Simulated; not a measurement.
# Sc8Pt12Si8, r2SCAN: a self-consistent calculation at fixed positions

Program: an electronic-structure code (development build), plane waves with its own PAW datasets. The cell is strained, with displaced atoms. It was generated, and needn't be a real material.

## Input

Lengths are in Å, energies in eV and positions fractional. Keys for the starting density, mixing and convergence are left out.

```yaml
crystal:
  lattice:
    - [6.388186, -0.008326, 0.032638]
    - [0.009346, 8.695816, 4.092746]
    - [0.04146, 0.046517, 8.085357]
  atoms:
    - { symbol: Sc, position: [0.41867, 0.152733, 0.424975] }
    - { symbol: Sc, position: [0.406158, 0.165218, 0.919097] }
    - { symbol: Sc, position: [0.621601, 0.825835, 0.111847] }
    - { symbol: Sc, position: [0.621439, 0.828065, 0.601542] }
    - { symbol: Sc, position: [0.881797, 0.329438, 0.36211] }
    - { symbol: Sc, position: [0.897078, 0.321722, 0.811454] }
    - { symbol: Sc, position: [0.13514, 0.678079, 0.178288] }
    - { symbol: Sc, position: [0.088827, 0.661057, 0.68018] }
    - { symbol: Pt, position: [0.175049, 0.41807, 0.052848] }
    - { symbol: Pt, position: [0.172172, 0.405352, 0.549387] }
    - { symbol: Pt, position: [0.800062, 0.582464, 0.455402] }
    - { symbol: Pt, position: [0.827246, 0.587996, 0.953144] }
    - { symbol: Pt, position: [0.689359, 0.068068, 0.24193] }
    - { symbol: Pt, position: [0.711262, 0.075113, 0.702632] }
    - { symbol: Pt, position: [0.331087, 0.890875, 0.313868] }
    - { symbol: Pt, position: [0.305029, 0.899907, 0.789632] }
    - { symbol: Pt, position: [0.009644, 0.007412, 0.011206] }
    - { symbol: Pt, position: [0.958006, 0.991892, 0.490288] }
    - { symbol: Pt, position: [0.503961, 0.509252, 0.236355] }
    - { symbol: Pt, position: [0.500205, 0.520087, 0.724629] }
    - { symbol: Si, position: [0.071664, 0.182953, 0.158855] }
    - { symbol: Si, position: [0.064137, 0.174393, 0.665423] }
    - { symbol: Si, position: [0.912376, 0.829275, 0.328863] }
    - { symbol: Si, position: [0.931487, 0.85114, 0.812357] }
    - { symbol: Si, position: [0.586896, 0.356503, 0.088196] }
    - { symbol: Si, position: [0.545058, 0.354619, 0.578223] }
    - { symbol: Si, position: [0.424557, 0.636999, 0.416252] }
    - { symbol: Si, position: [0.432722, 0.638976, 0.938865] }
kpoints:
  mp_grid: { grid: [3, 2, 3], shift: [0.5, 0.5, 0.5] }
magnetization:
  spin_polarized: false
scf:
  occupations: { method: fermi_dirac }
  lower_state_search: "off"
hamiltonian:
  pseudopotentials: { kind: paw }
  xc: r2scan
basis:
  ecutwfc: 500
```

## Result

- Free energy: -172708.2736 eV per cell, -6168.1526 eV per atom (its zero depends on the PAW datasets)
- Energy extrapolated to zero smearing: -172708.1522 eV per cell
- Valence electrons: 336
- k-points at the start of the run: 9
- Spin: not polarised

Electrons near each atom are the smooth valence density's integral over a sphere (radii in Å: Sc 1.40, Pt 1.40, Si 1.40). The spheres may overlap, only waves up to 11 Å⁻¹ are summed, and the values aren't ionic charges.

| Atom | Electrons |
|---|---|
| Sc 1 | 9.58 |
| Sc 2 | 9.45 |
| Sc 3 | 9.65 |
| Sc 4 | 9.78 |
| Sc 5 | 9.69 |
| Sc 6 | 9.72 |
| Sc 7 | 9.64 |
| Sc 8 | 9.63 |
| Pt 9 | 17.32 |
| Pt 10 | 17.48 |
| Pt 11 | 17.39 |
| Pt 12 | 17.27 |
| Pt 13 | 17.29 |
| Pt 14 | 17.27 |
| Pt 15 | 17.17 |
| Pt 16 | 17.13 |
| Pt 17 | 17.19 |
| Pt 18 | 17.40 |
| Pt 19 | 17.59 |
| Pt 20 | 17.36 |
| Si 21 | 3.96 |
| Si 22 | 4.27 |
| Si 23 | 4.09 |
| Si 24 | 4.08 |
| Si 25 | 3.75 |
| Si 26 | 3.97 |
| Si 27 | 4.43 |
| Si 28 | 4.14 |

Long-wave Fourier components of the smooth valence density, as its integral over the cell times exp(-iG·r), in electrons:

| h k l | d, Å | Re | Im |
|---|---|---|---|
| 0 1 0 | 8.672 | -1.11 | 8.67 |
| 0 1 1 | 7.360 | -0.97 | -0.15 |
| 0 0 1 | 7.295 | -11.0 | -1.21 |
| 1 0 0 | 6.388 | 2.52 | 9.31 |
| 1 -1 0 | 5.150 | 1.64 | 14.3 |
| 1 1 0 | 5.137 | 4.55 | -0.12 |
| 1 1 1 | 4.844 | 1.71 | -4.03 |
| 1 0 1 | 4.831 | 5.27 | -4.24 |
| 1 -1 -1 | 4.805 | 1.23 | -6.38 |
| 1 0 -1 | 4.781 | 3.62 | -17.3 |
| 0 2 1 | 4.729 | -0.17 | -7.68 |
| 0 1 -1 | 4.677 | -5.38 | 3.19 |
| 0 2 0 | 4.336 | 65.2 | -0.78 |
| 0 1 2 | 4.042 | -8.69 | 0.75 |

This state isn't known to be the ground state.
